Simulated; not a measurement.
# Fe2As2, r2SCAN: a self-consistent calculation at fixed positions

Program: an electronic-structure code (development build), plane waves with its own PAW datasets. The cell is a known structure type with other elements put in, at an estimated volume. It was generated, and needn't be a real material.

## Input

Lengths are in Å, energies in eV and positions fractional. Keys for the starting density, mixing and convergence are left out.

```yaml
crystal:
  lattice:
    - [2.74233885, 2.74233885, 0.0]
    - [-2.74233885, 2.74233885, 0.0]
    - [0.0, 0.0, 5.48467769]
  atoms:
    - { symbol: Fe, position: [0.0, 0.0, 0.0], spin: 5.0 }
    - { symbol: Fe, position: [0.5, 0.5, 0.5], spin: -5.0 }
    - { symbol: As, position: [0.5, 0.0, 0.25] }
    - { symbol: As, position: [0.0, 0.5, 0.75] }
kpoints:
  mp_grid: { grid: [5, 5, 4], shift: [0.5, 0.5, 0.5] }
magnetization:
  spin_polarized: true
scf:
  occupations: { method: fermi_dirac }
hamiltonian:
  pseudopotentials: { kind: paw }
  xc: r2scan
basis:
  ecutwfc: 500
```

## Result

- Free energy: -18700.0341 eV per cell, -4675.0085 eV per atom (its zero depends on the PAW datasets)
- Energy extrapolated to zero smearing: -18699.9995 eV per cell
- Valence electrons: 62
- k-points at the start of the run: 12
- Spin: collinear
- Total spin moment of the cell: about 0.0 μB

Electrons near each atom are the smooth valence density's integral over a sphere (radii in Å: Fe 1.40, As 1.40). The spheres may overlap, only waves up to 11 Å⁻¹ are summed, and the values aren't ionic charges. The spin moments are the program's own, from other spheres that don't overlap.

| Atom | Electrons | Spin moment, μB |
|---|---|---|
| Fe 1 | 15.51 | 3.13 |
| Fe 2 | 15.51 | -3.13 |
| As 3 | 14.37 | 0.00 |
| As 4 | 14.37 | 0.00 |

Long-wave Fourier components of the smooth valence density, as the integral over the cell of the density times exp(-iG·r), in electrons:

| h k l | d, Å | Re | Im |
|---|---|---|---|
| 0 1 1 | 3.167 | 23.3 | -20.9 |
| 0 1 -1 | 3.167 | 23.3 | 20.9 |
| 1 0 1 | 3.167 | 23.3 | 20.9 |
| 1 0 -1 | 3.167 | 23.3 | -20.9 |
| 1 1 0 | 2.742 | 2.52 | 0.00 |
| 1 -1 0 | 2.742 | 2.52 | 0.00 |
| 0 0 2 | 2.742 | 2.63 | 0.00 |
| 0 2 0 | 1.939 | 30.1 | 0.00 |
| 2 0 0 | 1.939 | 30.1 | 0.00 |
| 1 1 2 | 1.939 | 30.2 | 0.00 |
| 1 1 -2 | 1.939 | 30.2 | 0.00 |
| 1 -1 2 | 1.939 | 30.2 | 0.00 |
| 1 -1 -2 | 1.939 | 30.2 | 0.00 |
| 1 2 1 | 1.654 | 13.6 | 11.4 |

This state isn't known to be the ground state.
